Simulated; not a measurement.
# Al3Y3Ge2Ni, a composed functional: a self-consistent calculation at fixed positions

Program: an electronic-structure code (development build), plane waves with its own PAW datasets. The cell is disordered. It was generated, and needn't be a real material.

## Input

Lengths are in Å, energies in eV and positions fractional. Keys for the starting density, mixing and convergence are left out.

```yaml
crystal:
  lattice:
    - [5.78785, 0.51326, 0.507604]
    - [-0.145688, 7.390817, -0.249522]
    - [0.843883, 1.128622, 5.141473]
  atoms:
    - { symbol: Al, position: [0.065732, 0.776162, 0.274707] }
    - { symbol: Al, position: [0.133648, 0.129408, 0.995841] }
    - { symbol: Al, position: [0.54882, 0.196086, 0.038003] }
    - { symbol: "Y", position: [0.60138, 0.763998, 0.082995] }
    - { symbol: "Y", position: [0.160307, 0.60125, 0.793476] }
    - { symbol: "Y", position: [0.899519, 0.086687, 0.571881] }
    - { symbol: Ge, position: [0.300724, 0.428199, 0.306633] }
    - { symbol: Ge, position: [0.406142, 0.1075, 0.538527] }
    - { symbol: Ni, position: [0.666049, 0.465168, 0.590309] }
kpoints:
  mp_grid: { grid: [3, 3, 4], shift: [0.5, 0.0, 0.0] }
magnetization:
  spin_polarized: false
scf:
  occupations: { method: gaussian, width: 0.0727 }
  lower_state_search: "off"
hamiltonian:
  pseudopotentials: { kind: paw }
  xc:
    exchange: { pbe: { weight: 1.0, kappa: 0.511, mu: 0.2502 } }
    correlation: lyp
basis:
  ecutwfc: 420
```

## Result

- Free energy: -27637.6223 eV per cell, -3070.8469 eV per atom (its zero depends on the PAW datasets)
- Energy extrapolated to zero smearing: -27637.6109 eV per cell
- Valence electrons: 88
- k-points at the start of the run: 19
- Spin: not polarised

Electrons near each atom are the smooth valence density's integral over a sphere (radii in Å: Al 1.40, Y 1.40, Ge 1.40, Ni 1.38). The spheres may overlap, only waves up to 11 Å⁻¹ are summed, and the values aren't ionic charges.

| Atom | Electrons |
|---|---|
| Al 1 | 2.09 |
| Al 2 | 2.09 |
| Al 3 | 2.13 |
| Y 4 | 8.83 |
| Y 5 | 8.85 |
| Y 6 | 8.94 |
| Ge 7 | 12.99 |
| Ge 8 | 13.03 |
| Ni 9 | 17.22 |

Long-wave Fourier components of the smooth valence density, as its integral over the cell times exp(-iG·r), in electrons:

| h k l | d, Å | Re | Im |
|---|---|---|---|
| 0 1 0 | 7.280 | -14.2 | -8.99 |
| 1 0 0 | 5.631 | -16.6 | -3.10 |
| 0 0 1 | 5.078 | -24.6 | 5.49 |
| 0 1 1 | 4.530 | 3.68 | 20.4 |
| 1 1 0 | 4.500 | 1.42 | 4.80 |
| 1 -1 0 | 4.410 | 9.39 | -4.51 |
| 1 0 1 | 4.358 | -3.04 | 1.43 |
| 1 1 1 | 4.030 | 0.35 | 10.8 |
| 0 1 -1 | 3.876 | 1.69 | 18.9 |
| 0 2 0 | 3.640 | 19.3 | -7.77 |
| 1 -1 1 | 3.504 | 10.2 | 7.37 |
| 1 0 -1 | 3.371 | 17.5 | -7.22 |
| 0 2 1 | 3.220 | -7.69 | 12.3 |
| 1 -1 -1 | 3.179 | -17.3 | 27.8 |

This state isn't known to be the ground state.
